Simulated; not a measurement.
# W4Zr2, PBE with spin-orbit coupling: a self-consistent calculation at fixed positions

Program: an electronic-structure code (development build), plane waves with its own PAW datasets. The cell is a known structure type with other elements put in, at an estimated volume. It was generated, and needn't be a real material.

## Input

Lengths are in Å, energies in eV and positions fractional. Keys for the starting density, mixing and convergence are left out.

```yaml
crystal:
  lattice:
    - [0.0, 3.71493063, 3.71493063]
    - [3.71493063, 0.0, 3.71493063]
    - [3.71493063, 3.71493063, 0.0]
  atoms:
    - { symbol: W, position: [0.625, 0.625, 0.625], spin: 1, spin_axis: [0.70711, 0.70711, 0.0] }
    - { symbol: W, position: [0.125, 0.625, 0.625], spin: 1, spin_axis: [0.70711, 0.70711, 0.0] }
    - { symbol: W, position: [0.625, 0.625, 0.125], spin: 1, spin_axis: [0.70711, 0.70711, 0.0] }
    - { symbol: W, position: [0.625, 0.125, 0.625], spin: 1, spin_axis: [0.70711, 0.70711, 0.0] }
    - { symbol: Zr, position: [0.0, 0.0, 0.0] }
    - { symbol: Zr, position: [0.25, 0.25, 0.25] }
kpoints:
  mp_grid: { grid: [4, 4, 4], shift: [0.0, 0.0, 0.0] }
magnetization:
  noncollinear: true
  spin_orbit: true
scf:
  occupations: { method: fermi_dirac }
hamiltonian:
  pseudopotentials: { kind: paw_fr }
  xc: pbe
basis:
  ecutwfc: 420
```

## Result

- Free energy: -50007.6253 eV per cell, -8334.6042 eV per atom (its zero depends on the PAW datasets)
- Energy extrapolated to zero smearing: -50007.5965 eV per cell
- Valence electrons: 80
- k-points at the start of the run: 18
- Spin: spinor wavefunctions, with every site's spin moment under 0.01 μB

Electrons near each atom are the smooth valence density's integral over a sphere (radii in Å: W 1.40, Zr 1.40). The spheres may overlap, only waves up to 11 Å⁻¹ are summed, and the values aren't ionic charges.

| Atom | Electrons |
|---|---|
| W 1 | 12.91 |
| W 2 | 12.91 |
| W 3 | 12.91 |
| W 4 | 12.91 |
| Zr 5 | 10.14 |
| Zr 6 | 10.14 |

Long-wave Fourier components of the smooth valence density, as its integral over the cell times exp(-iG·r), in electrons:

| h k l | d, Å | Re | Im |
|---|---|---|---|
| 1 1 1 | 4.290 | -5.96 | -5.96 |
| 0 0 1 | 4.290 | -5.96 | 5.96 |
| 0 1 0 | 4.290 | -5.96 | 5.96 |
| 1 0 0 | 4.290 | -5.96 | 5.96 |
| 0 1 -1 | 2.627 | 9.98 | 0.00 |
| 1 0 -1 | 2.627 | 9.98 | 0.00 |
| 1 1 2 | 2.627 | 9.98 | 0.00 |
| 1 2 1 | 2.627 | 9.98 | 0.00 |
| 1 -1 0 | 2.627 | 9.98 | 0.00 |
| 2 1 1 | 2.627 | 9.98 | 0.00 |
| 0 1 2 | 2.240 | 10.6 | 10.6 |
| 0 2 1 | 2.240 | 10.6 | 10.6 |
| 1 0 2 | 2.240 | 10.6 | 10.6 |
| 1 1 -1 | 2.240 | 10.6 | -10.6 |

This state isn't known to be the ground state.
